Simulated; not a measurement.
# Rh4Pb2Bi2, a composed functional: a self-consistent calculation at fixed positions

Program: an electronic-structure code (development build), plane waves with its own PAW datasets. The cell is a known structure type with other elements put in, then strained and with its atoms displaced. It was generated, and needn't be a real material.

## Input

Lengths are in Å, energies in eV and positions fractional. Keys for the starting density, mixing and convergence are left out.

```yaml
crystal:
  lattice:
    - [3.565353, 4.378561, -0.134757]
    - [3.667308, -4.462821, 0.053524]
    - [-1.701857, 0.135404, -5.359449]
  atoms:
    - { symbol: Rh, position: [0.937545, 0.002485, 0.480676] }
    - { symbol: Rh, position: [0.553886, 0.546516, 0.521286] }
    - { symbol: Rh, position: [0.2107, 0.733458, 0.140812] }
    - { symbol: Rh, position: [0.640881, 0.25648, 0.1409] }
    - { symbol: Pb, position: [0.066947, 0.084508, 0.90263] }
    - { symbol: Pb, position: [0.672514, 0.601743, 0.940248] }
    - { symbol: Bi, position: [0.479268, 0.01056, 0.660129] }
    - { symbol: Bi, position: [0.062056, 0.508481, 0.596721] }
kpoints:
  mp_grid: { grid: [2, 2, 2], shift: [0, 0, 0] }
magnetization:
  spin_polarized: false
scf:
  occupations: { method: gaussian, width: 0.226 }
hamiltonian:
  pseudopotentials: { kind: paw }
  xc: { exchange: pbe, correlation: pbe, exx: { coeff: 0.437 } }
basis:
  ecutwfc: 420
```

## Result

The hybrid ran on the mesh above. Its free energy and density were then corrected to a 4×4×4 mesh, by adding the change that a PBE run showed between the two meshes.

- Free energy: -74228.4366 eV per cell, -9278.5546 eV per atom (its zero depends on the PAW datasets)
- Valence electrons: 126
- k-points at the start of the run: 8
- Spin: not polarised

Electrons near each atom are the smooth valence density's integral over a sphere (radii in Å: Rh 1.40, Pb 1.40, Bi 1.40). The spheres may overlap, only waves up to 11 Å⁻¹ are summed, and the values aren't ionic charges.

| Atom | Electrons |
|---|---|
| Rh 1 | 16.45 |
| Rh 2 | 16.55 |
| Rh 3 | 16.11 |
| Rh 4 | 16.33 |
| Pb 5 | 12.24 |
| Pb 6 | 12.33 |
| Bi 7 | 12.85 |
| Bi 8 | 12.80 |

Long-wave Fourier components of the smooth valence density, as its integral over the cell times exp(-iG·r), in electrons:

| h k l | d, Å | Re | Im |
|---|---|---|---|
| 0 1 0 | 5.471 | -0.83 | 4.79 |
| 1 0 0 | 5.422 | -1.75 | 6.82 |
| 0 0 1 | 5.375 | -7.06 | 4.88 |
| 0 1 -1 | 4.448 | 0.37 | -5.51 |
| 1 -1 0 | 4.417 | 0.96 | -8.04 |
| 1 0 -1 | 4.273 | -2.90 | -3.42 |
| 1 -1 1 | 3.487 | -16.7 | -2.79 |
| 1 0 1 | 3.482 | -1.91 | -1.46 |
| 1 1 0 | 3.459 | 28.2 | -3.53 |
| 0 1 1 | 3.420 | 0.77 | 0.35 |
| 1 1 -1 | 3.393 | -8.55 | 19.2 |
| 1 -1 -1 | 3.342 | -4.07 | -25.9 |
| 0 2 -1 | 2.739 | -42.4 | -32.4 |
| 0 2 0 | 2.736 | 17.9 | -21.2 |

This state isn't known to be the ground state.
